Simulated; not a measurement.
# In2ZnTe4, PBE: a self-consistent calculation at fixed positions

Program: an electronic-structure code (development build), plane waves with its own PAW datasets. The cell is strained, with displaced atoms. It was generated, and needn't be a real material.

## Input

Lengths are in Å, energies in eV and positions fractional. Keys for the starting density, mixing and convergence are left out.

```yaml
crystal:
  lattice:
    - [0.0319, 5.929529, -0.000896]
    - [6.147505, 0.0319, 0.046789]
    - [3.042929, 2.98161, -6.196474]
  atoms:
    - { symbol: In, position: [0.477028, 0.520341, 0.027504] }
    - { symbol: In, position: [0.778281, 0.257541, 0.492361] }
    - { symbol: Zn, position: [0.021403, 0.004383, 0.035863] }
    - { symbol: Te, position: [0.398481, 0.379037, 0.761961] }
    - { symbol: Te, position: [0.653029, 0.091841, 0.232692] }
    - { symbol: Te, position: [0.908463, 0.869482, 0.726027] }
    - { symbol: Te, position: [0.06952, 0.595956, 0.284923] }
kpoints:
  mp_grid: { grid: [4, 3, 3], shift: [0.5, 0.0, 0.5] }
magnetization:
  spin_polarized: false
scf:
  occupations: { method: fermi_dirac }
  lower_state_search: "off"
hamiltonian:
  pseudopotentials: { kind: paw }
  xc: pbe
basis:
  ecutwfc: 420
```

## Result

- Free energy: -42433.6416 eV per cell, -6061.9488 eV per atom (its zero depends on the PAW datasets)
- Energy extrapolated to zero smearing: -42433.6413 eV per cell
- Valence electrons: 102
- k-points at the start of the run: 18
- Spin: not polarised

Electrons near each atom are the smooth valence density's integral over a sphere (radii in Å: In 1.40, Zn 1.40, Te 1.40). The spheres may overlap, only waves up to 11 Å⁻¹ are summed, and the values aren't ionic charges.

| Atom | Electrons |
|---|---|
| In 1 | 11.55 |
| In 2 | 11.90 |
| Zn 3 | 11.42 |
| Te 4 | 14.23 |
| Te 5 | 14.25 |
| Te 6 | 14.15 |
| Te 7 | 14.52 |

Long-wave Fourier components of the smooth valence density, as its integral over the cell times exp(-iG·r), in electrons:

| h k l | d, Å | Re | Im |
|---|---|---|---|
| 0 0 1 | 6.219 | 7.81 | -4.53 |
| 0 1 0 | 5.544 | -0.91 | -8.74 |
| 0 1 1 | 5.478 | 1.17 | 5.43 |
| 1 0 1 | 5.353 | -1.94 | -16.8 |
| 1 0 0 | 5.351 | 6.67 | 12.1 |
| 1 1 1 | 4.290 | 8.67 | 5.10 |
| 1 -1 0 | 4.245 | 9.90 | 0.97 |
| 1 1 0 | 3.548 | 23.9 | 38.0 |
| 1 -1 1 | 3.524 | 32.2 | 39.2 |
| 1 1 2 | 3.515 | 25.5 | -50.7 |
| 1 -1 -1 | 3.489 | 19.4 | -36.5 |
| 0 1 -1 | 3.462 | 2.71 | 6.81 |
| 0 1 2 | 3.413 | 0.50 | -17.3 |
| 1 0 2 | 3.398 | 3.51 | 2.73 |

This state isn't known to be the ground state.
